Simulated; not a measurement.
# As2Zn2K2, PBE: a self-consistent calculation at fixed positions

Program: an electronic-structure code (development build), plane waves with its own PAW datasets. The cell is a known structure type with other elements put in, at an estimated volume. It was generated, and needn't be a real material.

## Input

Lengths are in Å, energies in eV and positions fractional. Keys for the starting density, mixing and convergence are left out.

```yaml
crystal:
  lattice:
    - [4.660414, 0.0, 0.0]
    - [0.0, 4.660414, 0.0]
    - [0.0, 0.0, 7.841596]
  atoms:
    - { symbol: As, position: [0.0, 0.5, 0.213] }
    - { symbol: As, position: [0.5, 0.0, 0.787] }
    - { symbol: Zn, position: [0.0, 0.0, 0.0] }
    - { symbol: Zn, position: [0.5, 0.5, 0.0] }
    - { symbol: K, position: [0.0, 0.5, 0.64] }
    - { symbol: K, position: [0.5, 0.0, 0.36] }
kpoints:
  mp_grid: { grid: [4, 4, 3], shift: [0.0, 0.0, 0.0] }
magnetization:
  spin_polarized: false
scf:
  occupations: { method: cold, width: 0.0512 }
  lower_state_search: "off"
hamiltonian:
  pseudopotentials: { kind: paw }
  xc: pbe
basis:
  ecutwfc: 420
```

## Result

- Free energy: -19427.7349 eV per cell, -3237.9558 eV per atom (its zero depends on the PAW datasets)
- Energy extrapolated to zero smearing: -19427.7343 eV per cell
- Valence electrons: 72
- k-points at the start of the run: 12
- Spin: not polarised

Electrons near each atom are the smooth valence density's integral over a sphere (radii in Å: As 1.40, Zn 1.40, K 1.40). The spheres may overlap, only waves up to 11 Å⁻¹ are summed, and the values aren't ionic charges.

| Atom | Electrons |
|---|---|
| As 1 | 13.86 |
| As 2 | 13.86 |
| Zn 3 | 10.86 |
| Zn 4 | 10.86 |
| K 5 | 7.84 |
| K 6 | 7.84 |

Long-wave Fourier components of the smooth valence density, as the integral over the cell of the density times exp(-iG·r), in electrons:

| h k l | d, Å | Re | Im |
|---|---|---|---|
| 0 0 1 | 7.842 | 18.8 | 0.00 |
| 0 1 1 | 4.006 | 0.00 | 13.5 |
| 0 1 -1 | 4.006 | 0.00 | -13.5 |
| 1 0 1 | 4.006 | 0.00 | -13.5 |
| 1 0 -1 | 4.006 | 0.00 | 13.5 |
| 0 0 2 | 3.921 | -4.41 | 0.00 |
| 1 1 0 | 3.295 | -14.7 | 0.00 |
| 1 -1 0 | 3.295 | -14.7 | 0.00 |
| 1 1 1 | 3.038 | 18.8 | 0.00 |
| 1 1 -1 | 3.038 | 18.8 | 0.00 |
| 1 -1 1 | 3.038 | 18.8 | 0.00 |
| 1 -1 -1 | 3.038 | 18.8 | 0.00 |
| 0 1 2 | 3.000 | 0.00 | 18.9 |
| 0 1 -2 | 3.000 | 0.00 | -18.9 |

This state isn't known to be the ground state.
